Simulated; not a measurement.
# NiTe2, r2SCAN +U: a self-consistent calculation at fixed positions

Program: an electronic-structure code (development build), plane waves with its own PAW datasets. The cell matches entry 9009113 of the Crystallography Open Database, at 0.984 times its volume per atom.

## Input

Lengths are in Å, energies in eV and positions fractional. Keys for the starting density, mixing and convergence are left out.

```yaml
crystal:
  lattice:
    - [3.84019167, 0.0, 0.0]
    - [-1.92009584, 3.32569948, 0.0]
    - [0.0, 0.0, 5.26845255]
  atoms:
    - { symbol: Ni, position: [0.0, 0.0, 0.0] }
    - { symbol: Te, position: [0.33333, 0.66667, 0.25] }
    - { symbol: Te, position: [0.66667, 0.33333, 0.75] }
kpoints:
  mp_grid: { grid: [5, 5, 4], shift: [0.0, 0.0, 0.5] }
magnetization:
  spin_polarized: false
scf:
  occupations: { method: cold, width: 0.0796 }
  lower_state_search: "off"
hamiltonian:
  pseudopotentials: { kind: paw }
  xc: r2scan
  hubbard:
    projectors: all-electron-ortho-atomic
    sites: [{ species: Ni, l: d, u_eff: 1.04 }]
basis:
  ecutwfc: 500
```

## Result

- Free energy: -19835.1435 eV per cell, -6611.7145 eV per atom (its zero depends on the PAW datasets)
- Energy extrapolated to zero smearing: -19835.1441 eV per cell
- Valence electrons: 50
- k-points at the start of the run: 14
- Spin: not polarised

Electrons near each atom are the smooth valence density's integral over a sphere (radii in Å: Ni 1.38, Te 1.40). The spheres may overlap, only waves up to 11 Å⁻¹ are summed, and the values aren't ionic charges.

| Atom | Electrons |
|---|---|
| Ni 1 | 17.89 |
| Te 2 | 14.13 |
| Te 3 | 14.13 |

Eigenvalues of the Hubbard occupation matrices (for one spin):

- Ni 1 3d: 0.76 0.76 0.97 0.97 0.97

Long-wave Fourier components of the smooth valence density, as its integral over the cell times exp(-iG·r), in electrons:

| h k l | d, Å | Re | Im |
|---|---|---|---|
| 0 0 1 | 5.269 | 16.3 | 0.00 |
| 0 1 0 | 3.326 | 4.13 | 0.00 |
| 1 0 0 | 3.326 | 4.13 | 0.00 |
| 1 -1 0 | 3.326 | 4.13 | 0.00 |
| 0 1 1 | 2.812 | 28.5 | 0.00 |
| 0 1 -1 | 2.812 | -2.09 | 0.00 |
| 1 0 1 | 2.812 | -2.09 | 0.00 |
| 1 0 -1 | 2.812 | 28.5 | 0.00 |
| 1 -1 1 | 2.812 | 28.5 | 0.00 |
| 1 -1 -1 | 2.812 | -2.09 | 0.00 |
| 0 0 2 | 2.634 | -3.82 | 0.00 |
| 0 1 2 | 2.065 | 17.0 | 0.00 |
| 0 1 -2 | 2.065 | 17.0 | 0.00 |
| 1 0 2 | 2.065 | 17.0 | 0.00 |

This state isn't known to be the ground state.
